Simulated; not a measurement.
# Pb3I6, PBE: a self-consistent calculation at fixed positions

Program: an electronic-structure code (development build), plane waves with its own PAW datasets. The cell is strained, with displaced atoms. It was generated, and needn't be a real material.

## Input

Lengths are in Å, energies in eV and positions fractional. Keys for the starting density, mixing and convergence are left out.

```yaml
crystal:
  lattice:
    - [4.657097, -0.014926, 0.00949]
    - [-2.341475, 4.030791, -0.009426]
    - [0.0436, -0.024834, 21.35488]
  atoms:
    - { symbol: Pb, position: [0.973948, 0.001951, 0.99868] }
    - { symbol: Pb, position: [0.010501, 0.091512, 0.325541] }
    - { symbol: Pb, position: [0.627744, 0.369221, 0.669268] }
    - { symbol: I, position: [0.98702, 0.051134, 0.586904] }
    - { symbol: I, position: [0.314077, 0.73991, 0.102418] }
    - { symbol: I, position: [0.728516, 0.377686, 0.914708] }
    - { symbol: I, position: [0.1579, 0.536433, 0.751025] }
    - { symbol: I, position: [0.613541, 0.20552, 0.25796] }
    - { symbol: I, position: [0.246442, 0.665085, 0.419111] }
kpoints:
  mp_grid: { grid: [5, 5, 1], shift: [0.5, 0.0, 0.0] }
magnetization:
  spin_polarized: false
scf:
  occupations: { method: fermi_dirac, width: 0.0129 }
  lower_state_search: "off"
hamiltonian:
  pseudopotentials: { kind: paw }
  xc: pbe
basis:
  ecutwfc: 420
```

## Result

- Free energy: -80800.5764 eV per cell, -8977.8418 eV per atom (its zero depends on the PAW datasets)
- Energy extrapolated to zero smearing: -80800.5764 eV per cell
- Valence electrons: 144
- k-points at the start of the run: 13
- Spin: not polarised

Electrons near each atom are the smooth valence density's integral over a sphere (radii in Å: Pb 1.40, I 1.40). The spheres may overlap, only waves up to 11 Å⁻¹ are summed, and the values aren't ionic charges.

| Atom | Electrons |
|---|---|
| Pb 1 | 11.79 |
| Pb 2 | 12.01 |
| Pb 3 | 11.90 |
| I 4 | 15.08 |
| I 5 | 15.04 |
| I 6 | 15.08 |
| I 7 | 15.14 |
| I 8 | 15.22 |
| I 9 | 15.07 |

Long-wave Fourier components of the smooth valence density, as its integral over the cell times exp(-iG·r), in electrons:

| h k l | d, Å | Re | Im |
|---|---|---|---|
| 0 0 1 | 21.355 | -1.13 | -1.05 |
| 0 0 2 | 10.677 | -5.45 | -0.38 |
| 0 0 3 | 7.118 | 32.5 | 2.07 |
| 0 0 4 | 5.339 | -3.60 | 1.98 |
| 0 0 5 | 4.271 | -7.33 | 4.37 |
| 1 -1 0 | 4.042 | -20.4 | 5.16 |
| 0 1 0 | 4.023 | -2.03 | -10.8 |
| 1 0 0 | 4.019 | 15.7 | -5.15 |
| 1 -1 1 | 3.975 | -3.59 | -1.22 |
| 1 -1 -1 | 3.968 | -15.0 | -16.9 |
| 0 1 -1 | 3.955 | -10.0 | 25.5 |
| 0 1 1 | 3.952 | 1.61 | -20.2 |
| 1 0 1 | 3.952 | -15.0 | 19.9 |
| 1 0 -1 | 3.948 | 0.11 | -1.12 |

This state isn't known to be the ground state.
